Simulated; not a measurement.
# Fe2O2Ga2, PBE +U: a self-consistent calculation at fixed positions

Program: an electronic-structure code (development build), plane waves with its own PAW datasets. The cell is a known structure type with other elements put in, then strained and with its atoms displaced. It was generated, and needn't be a real material.

## Input

Lengths are in Å, energies in eV and positions fractional. Keys for the starting density, mixing and convergence are left out.

```yaml
crystal:
  lattice:
    - [3.312469, 0.00804, -0.00282]
    - [0.008018, 3.301562, -0.003147]
    - [-0.005976, -0.006686, 6.992595]
  atoms:
    - { symbol: Fe, position: [0.992739, 0.50305, 0.070207], spin: 4.0 }
    - { symbol: Fe, position: [0.504526, 0.010996, 0.926555], spin: -4.0 }
    - { symbol: O, position: [0.006498, 0.998208, 0.941287], spin: 0.0 }
    - { symbol: O, position: [0.500061, 0.484173, 0.070061], spin: 0.0 }
    - { symbol: Ga, position: [0.98979, 0.996132, 0.298959], spin: 0.0 }
    - { symbol: Ga, position: [0.497494, 0.509676, 0.702945], spin: 0.0 }
kpoints:
  mp_grid: { grid: [5, 5, 3], shift: [0.5, 0.0, 0.0] }
magnetization:
  spin_polarized: true
scf:
  occupations: { method: gaussian, width: 0.2434 }
hamiltonian:
  pseudopotentials: { kind: paw }
  xc: pbe
  hubbard:
    projectors: all-electron-ortho-atomic
    sites: [{ species: Fe, l: d, u_eff: 6.34 }]
total_charge: 1
basis:
  ecutwfc: 420
```

## Result

- Free energy: -17658.1326 eV per cell, -2943.0221 eV per atom (its zero depends on the PAW datasets)
- Energy extrapolated to zero smearing: -17658.1118 eV per cell
- Valence electrons: 69
- k-points at the start of the run: 38
- Spin: collinear
- Total spin moment of the cell: about 0.1 μB

Electrons near each atom are the smooth valence density's integral over a sphere (radii in Å: Fe 1.40, O 0.95, Ga 1.40). The spheres may overlap, only waves up to 11 Å⁻¹ are summed, and the values aren't ionic charges. The spin moments are the program's own, from other spheres that don't overlap.

| Atom | Electrons | Spin moment, μB |
|---|---|---|
| Fe 1 | 18.23 | 2.55 |
| Fe 2 | 18.11 | -2.56 |
| O 3 | 6.14 | 0.00 |
| O 4 | 6.13 | 0.02 |
| Ga 5 | 11.86 | 0.01 |
| Ga 6 | 11.90 | -0.01 |

Long-wave Fourier components of the smooth valence density, as its integral over the cell times exp(-iG·r), in electrons:

| h k l | d, Å | Re | Im |
|---|---|---|---|
| 0 0 1 | 6.993 | 29.9 | -0.05 |
| 0 0 2 | 3.496 | 5.56 | 0.04 |
| 1 0 0 | 3.312 | -0.05 | 1.16 |
| 0 1 0 | 3.301 | 0.00 | -0.21 |
| 1 0 -1 | 2.995 | -0.73 | 24.2 |
| 1 0 1 | 2.992 | 0.94 | -23.3 |
| 0 1 -1 | 2.988 | -0.02 | 2.61 |
| 0 1 1 | 2.983 | -0.18 | -4.76 |
| 1 0 -2 | 2.407 | 0.94 | 1.17 |
| 0 1 -2 | 2.403 | -0.35 | -30.7 |
| 1 0 2 | 2.403 | 0.70 | -1.11 |
| 0 1 2 | 2.398 | 0.69 | 28.6 |
| 1 1 0 | 2.344 | 3.52 | 1.28 |
| 1 -1 0 | 2.333 | 3.52 | -0.69 |

This state isn't known to be the ground state.
